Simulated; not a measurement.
# Si2Ni4O8, PBE: a self-consistent calculation at fixed positions

Program: an electronic-structure code (development build), plane waves with its own PAW datasets. The cell is a known structure type with other elements put in, at an estimated volume. It was generated, and needn't be a real material.

## Input

Lengths are in Å, energies in eV and positions fractional. Keys for the starting density, mixing and convergence are left out.

```yaml
crystal:
  lattice:
    - [0.0, 5.45181978, 0.0]
    - [4.76441613, -2.72591038, 0.0]
    - [0.0, 0.0, -4.61745452]
  atoms:
    - { symbol: Si, position: [0.333, 0.666, 0.1013] }
    - { symbol: Si, position: [0.667, 0.334, 0.8987] }
    - { symbol: Ni, position: [0.0, 0.0, 0.0] }
    - { symbol: Ni, position: [0.5, 0.0, 0.5] }
    - { symbol: Ni, position: [0.5, 0.5, 0.5] }
    - { symbol: Ni, position: [0.0, 0.5, 0.5] }
    - { symbol: O, position: [0.8194, 0.6388, 0.778] }
    - { symbol: O, position: [0.1806, 0.3612, 0.222] }
    - { symbol: O, position: [0.3341, 0.6682, 0.7647] }
    - { symbol: O, position: [0.6659, 0.3318, 0.2353] }
    - { symbol: O, position: [0.3611, 0.1816, 0.7747] }
    - { symbol: O, position: [0.1795, 0.8184, 0.2253] }
    - { symbol: O, position: [0.6389, 0.8184, 0.2253] }
    - { symbol: O, position: [0.8205, 0.1816, 0.7747] }
kpoints:
  mp_grid: { grid: [4, 4, 4], shift: [0.0, 0.5, 0.0] }
magnetization:
  spin_polarized: true
scf:
  occupations: { method: fermi_dirac }
hamiltonian:
  pseudopotentials: { kind: paw }
  xc: pbe
basis:
  ecutwfc: 420
```

## Result

- Free energy: -29167.0554 eV per cell, -2083.3611 eV per atom (its zero depends on the PAW datasets)
- Energy extrapolated to zero smearing: -29167.0533 eV per cell
- Valence electrons: 128
- k-points at the start of the run: 22
- Spin: collinear
- Total spin moment of the cell: about 4.0 μB

Electrons near each atom are the smooth valence density's integral over a sphere (radii in Å: Si 1.40, Ni 1.38, O 0.95). The spheres may overlap, only waves up to 11 Å⁻¹ are summed, and the values aren't ionic charges. The spin moments are the program's own, from other spheres that don't overlap.

| Atom | Electrons | Spin moment, μB |
|---|---|---|
| Si 1 | 9.02 | 0.00 |
| Si 2 | 9.02 | 0.00 |
| Ni 3 | 17.97 | -1.46 |
| Ni 4 | 18.46 | 1.47 |
| Ni 5 | 18.47 | 1.46 |
| Ni 6 | 18.47 | 1.46 |
| O 7 | 5.96 | 0.08 |
| O 8 | 5.96 | 0.08 |
| O 9 | 5.98 | 0.16 |
| O 10 | 5.98 | 0.16 |
| O 11 | 5.96 | 0.08 |
| O 12 | 5.96 | 0.08 |
| O 13 | 5.96 | 0.08 |
| O 14 | 5.96 | 0.08 |

Long-wave Fourier components of the smooth valence density, as its integral over the cell times exp(-iG·r), in electrons:

| h k l | d, Å | Re | Im |
|---|---|---|---|
| 0 1 0 | 4.764 | -5.51 | 0.00 |
| 1 0 0 | 4.732 | -5.40 | 0.00 |
| 1 -1 0 | 4.732 | -5.40 | 0.00 |
| 0 0 1 | 4.617 | -21.7 | 0.00 |
| 0 1 1 | 3.316 | 29.9 | 0.00 |
| 0 1 -1 | 3.316 | 23.8 | 0.00 |
| 1 0 1 | 3.305 | 24.1 | 0.00 |
| 1 0 -1 | 3.305 | 30.0 | 0.00 |
| 1 -1 1 | 3.305 | 30.0 | 0.00 |
| 1 -1 -1 | 3.305 | 24.1 | 0.00 |
| 1 1 0 | 2.744 | 2.13 | 0.00 |
| 1 -2 0 | 2.744 | 2.13 | 0.00 |
| 2 -1 0 | 2.726 | 2.06 | 0.00 |
| 0 2 0 | 2.382 | 32.2 | 0.00 |

This state isn't known to be the ground state.
